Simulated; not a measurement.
# F6LiNa, HSE06: a self-consistent calculation at fixed positions

Program: an electronic-structure code (development build), plane waves with its own PAW datasets. The cell is a known structure type with other elements put in, at an estimated volume. It was generated, and needn't be a real material.

## Input

Lengths are in Å, energies in eV and positions fractional. Keys for the starting density, mixing and convergence are left out.

```yaml
crystal:
  lattice:
    - [0.0, 4.089072, 4.089072]
    - [4.089072, 0.0, 4.089072]
    - [4.089072, 4.089072, 0.0]
  atoms:
    - { symbol: F, position: [0.788, 0.212, 0.212] }
    - { symbol: F, position: [0.212, 0.788, 0.212] }
    - { symbol: F, position: [0.212, 0.788, 0.788] }
    - { symbol: F, position: [0.788, 0.212, 0.788] }
    - { symbol: F, position: [0.212, 0.212, 0.788] }
    - { symbol: F, position: [0.788, 0.788, 0.212] }
    - { symbol: Li, position: [0.0, 0.0, 0.0] }
    - { symbol: Na, position: [0.5, 0.5, 0.5] }
kpoints:
  mp_grid: { grid: [2, 2, 2], shift: [0, 0, 0] }
magnetization:
  spin_polarized: false
scf:
  occupations: { method: fermi_dirac, width: 0.0949 }
hamiltonian:
  pseudopotentials: { kind: paw }
  xc: hse06
basis:
  ecutwfc: 420
```

## Result

The hybrid ran on the mesh above. Its free energy and density were then corrected to a 4×4×4 mesh, by adding the change that a PBE run showed between the two meshes.

- Free energy: -6525.6301 eV per cell, -815.7038 eV per atom (its zero depends on the PAW datasets)
- Valence electrons: 54
- k-points at the start of the run: 3
- Spin: not polarised

Electrons near each atom are the smooth valence density's integral over a sphere (radii in Å: F 0.96, Li 1.40, Na 1.40). The spheres may overlap, only waves up to 11 Å⁻¹ are summed, and the values aren't ionic charges.

| Atom | Electrons |
|---|---|
| F 1 | 6.45 |
| F 2 | 6.45 |
| F 3 | 6.45 |
| F 4 | 6.45 |
| F 5 | 6.45 |
| F 6 | 6.45 |
| Li 7 | 7.21 |
| Na 8 | 8.29 |

Long-wave Fourier components of the smooth valence density, as its integral over the cell times exp(-iG·r), in electrons:

| h k l | d, Å | Re | Im |
|---|---|---|---|
| 0 0 1 | 4.722 | 3.65 | 0.00 |
| 0 1 0 | 4.722 | 3.65 | 0.00 |
| 1 0 0 | 4.722 | 3.65 | 0.00 |
| 1 1 1 | 4.722 | 3.65 | 0.00 |
| 0 1 1 | 4.089 | 23.1 | 0.00 |
| 1 0 1 | 4.089 | 23.1 | 0.00 |
| 1 1 0 | 4.089 | 23.1 | 0.00 |
| 0 1 -1 | 2.891 | 0.33 | 0.00 |
| 1 0 -1 | 2.891 | 0.33 | 0.00 |
| 1 1 2 | 2.891 | 0.33 | 0.00 |
| 1 2 1 | 2.891 | 0.33 | 0.00 |
| 1 -1 0 | 2.891 | 0.33 | 0.00 |
| 2 1 1 | 2.891 | 0.33 | 0.00 |
| 0 1 2 | 2.466 | -6.08 | 0.00 |

This state isn't known to be the ground state.
